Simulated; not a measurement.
# Nb2S2C, HSE06: a self-consistent calculation at fixed positions

Program: an electronic-structure code (development build), plane waves with its own PAW datasets. The cell matches entry 1532143 of the Crystallography Open Database, at 1.037 times its volume per atom.

## Input

Lengths are in Å, energies in eV and positions fractional. Keys for the starting density, mixing and convergence are left out.

```yaml
crystal:
  lattice:
    - [1.656799, 2.869652, 0.0]
    - [-1.656799, 2.869652, 0.0]
    - [0.0, -1.913101, 8.590992]
  atoms:
    - { symbol: Nb, position: [0.374, 0.374, 0.122], spin: 1.0 }
    - { symbol: Nb, position: [0.626, 0.626, 0.878], spin: 1.0 }
    - { symbol: S, position: [0.23, 0.23, 0.69] }
    - { symbol: S, position: [0.77, 0.77, 0.31] }
    - { symbol: C, position: [0.0, 0.0, 0.0] }
kpoints:
  mp_grid: { grid: [4, 4, 1], shift: [0, 0, 0] }
magnetization:
  spin_polarized: true
scf:
  occupations: { method: fermi_dirac, width: 0.0565 }
hamiltonian:
  pseudopotentials: { kind: paw }
  xc: hse06
basis:
  ecutwfc: 420
```

## Result

The hybrid ran on the mesh above. Its free energy and density were then corrected to a 6×6×2 mesh, by adding the change that a PBE run showed between the two meshes.

- Free energy: -11169.1370 eV per cell, -2233.8274 eV per atom (its zero depends on the PAW datasets)
- Valence electrons: 42
- k-points at the start of the run: 7
- Spin: collinear
- Total spin moment of the cell: about 0.1 μB

Electrons near each atom are the smooth valence density's integral over a sphere (radii in Å: Nb 1.40, S 1.32, C 1.06). The spheres may overlap, only waves up to 11 Å⁻¹ are summed, and the values aren't ionic charges. The spin moments are the program's own, from other spheres that don't overlap.

| Atom | Electrons | Spin moment, μB |
|---|---|---|
| Nb 1 | 11.71 | 0.01 |
| Nb 2 | 11.71 | 0.01 |
| S 3 | 5.40 | 0.01 |
| S 4 | 5.40 | 0.01 |
| C 5 | 4.15 | 0.01 |

Long-wave Fourier components of the smooth valence density, as its integral over the cell times exp(-iG·r), in electrons:

| h k l | d, Å | Re | Im |
|---|---|---|---|
| 0 0 1 | 8.591 | 16.7 | 0.00 |
| 0 0 2 | 4.295 | -1.99 | 0.00 |
| 0 0 3 | 2.864 | -1.86 | 0.00 |
| 0 1 0 | 2.852 | -6.05 | 0.00 |
| 1 0 0 | 2.852 | -6.05 | 0.00 |
| 1 1 -1 | 2.852 | -6.05 | 0.00 |
| 0 1 -1 | 2.801 | -2.42 | 0.00 |
| 1 0 -1 | 2.801 | -2.42 | 0.00 |
| 1 1 0 | 2.801 | -2.41 | 0.00 |
| 0 1 1 | 2.621 | -5.79 | 0.00 |
| 1 1 -2 | 2.621 | -5.79 | 0.00 |
| 1 0 1 | 2.621 | -5.79 | 0.00 |
| 0 1 -2 | 2.507 | 11.3 | 0.00 |
| 1 0 -2 | 2.507 | 11.3 | 0.00 |

This state isn't known to be the ground state.
